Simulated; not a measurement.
# F12Cu2Au2, r2SCAN +U: a self-consistent calculation at fixed positions

Program: an electronic-structure code (development build), plane waves with its own PAW datasets. The cell is a known structure type with other elements put in, at an estimated volume. It was generated, and needn't be a real material.

## Input

Lengths are in Å, energies in eV and positions fractional. Keys for the starting density, mixing and convergence are left out.

```yaml
crystal:
  lattice:
    - [2.485141, 4.394437, 0.0]
    - [-5.058195, 0.0, 0.0]
    - [-2.416546, -1.410975, 9.424091]
  atoms:
    - { symbol: F, position: [0.3632, 0.2519, 0.1264] }
    - { symbol: F, position: [0.6368, 0.7481, 0.8736] }
    - { symbol: Cu, position: [0.0, 0.0, 0.0] }
    - { symbol: Cu, position: [0.5, 0.5, 0.5] }
    - { symbol: F, position: [0.7091, 0.9583, 0.1262] }
    - { symbol: F, position: [0.2909, 0.0417, 0.8738] }
    - { symbol: F, position: [0.4627, 0.8554, 0.3741] }
    - { symbol: F, position: [0.5373, 0.1446, 0.6259] }
    - { symbol: F, position: [0.999, 0.5848, 0.1287] }
    - { symbol: F, position: [0.001, 0.4152, 0.8713] }
    - { symbol: F, position: [0.0893, 0.196, 0.3709] }
    - { symbol: F, position: [0.9107, 0.804, 0.6291] }
    - { symbol: F, position: [0.7561, 0.4943, 0.3735] }
    - { symbol: F, position: [0.2439, 0.5057, 0.6265] }
    - { symbol: Au, position: [0.7305, 0.2236, 0.25] }
    - { symbol: Au, position: [0.2695, 0.7764, 0.75] }
kpoints:
  mp_grid: { grid: [4, 4, 2], shift: [0.0, 0.5, 0.0] }
magnetization:
  spin_polarized: false
scf:
  occupations: { method: fermi_dirac, width: 0.015 }
  lower_state_search: "off"
hamiltonian:
  pseudopotentials: { kind: paw }
  xc: r2scan
  hubbard:
    projectors: all-electron-ortho-atomic
    sites: [{ species: Cu, l: d, u_eff: 1.27 }]
basis:
  ecutwfc: 500
```

## Result

- Free energy: -49291.8050 eV per cell, -3080.7378 eV per atom (its zero depends on the PAW datasets)
- Energy extrapolated to zero smearing: -49291.8050 eV per cell
- Valence electrons: 160
- k-points at the start of the run: 16
- Spin: not polarised

Electrons near each atom are the smooth valence density's integral over a sphere (radii in Å: F 0.96, Cu 1.40, Au 1.40). The spheres may overlap, only waves up to 11 Å⁻¹ are summed, and the values aren't ionic charges.

| Atom | Electrons |
|---|---|
| F 1 | 6.70 |
| F 2 | 6.70 |
| Cu 3 | 18.49 |
| Cu 4 | 18.50 |
| F 5 | 6.70 |
| F 6 | 6.70 |
| F 7 | 6.70 |
| F 8 | 6.70 |
| F 9 | 6.68 |
| F 10 | 6.68 |
| F 11 | 6.69 |
| F 12 | 6.69 |
| F 13 | 6.70 |
| F 14 | 6.70 |
| Au 15 | 18.21 |
| Au 16 | 18.21 |

Eigenvalues of the Hubbard occupation matrices (for one spin):

- Cu 3 3d: 0.81 0.89 0.99 1.00 1.00
- Cu 4 3d: 0.80 0.90 0.99 1.00 1.00

Long-wave Fourier components of the smooth valence density, as its integral over the cell times exp(-iG·r), in electrons:

| h k l | d, Å | Re | Im |
|---|---|---|---|
| 0 0 2 | 4.712 | 1.26 | 0.00 |
| 0 1 0 | 4.354 | 5.24 | 0.00 |
| 1 0 0 | 4.346 | -3.41 | 0.00 |
| 1 -1 -1 | 4.306 | -1.94 | 0.00 |
| 0 1 1 | 4.196 | 1.90 | 0.00 |
| 1 0 -1 | 4.189 | 1.86 | 0.00 |
| 1 -1 0 | 4.184 | 2.02 | 0.00 |
| 0 1 -1 | 3.748 | 62.4 | 0.00 |
| 1 0 1 | 3.741 | 62.8 | 0.00 |
| 1 -1 -2 | 3.694 | 62.1 | 0.00 |
| 1 -1 1 | 3.475 | 1.95 | 0.00 |
| 0 1 2 | 3.463 | -4.45 | 0.00 |
| 1 0 -2 | 3.460 | 2.56 | 0.00 |
| 0 0 3 | 3.141 | 0.03 | 0.00 |

This state isn't known to be the ground state.
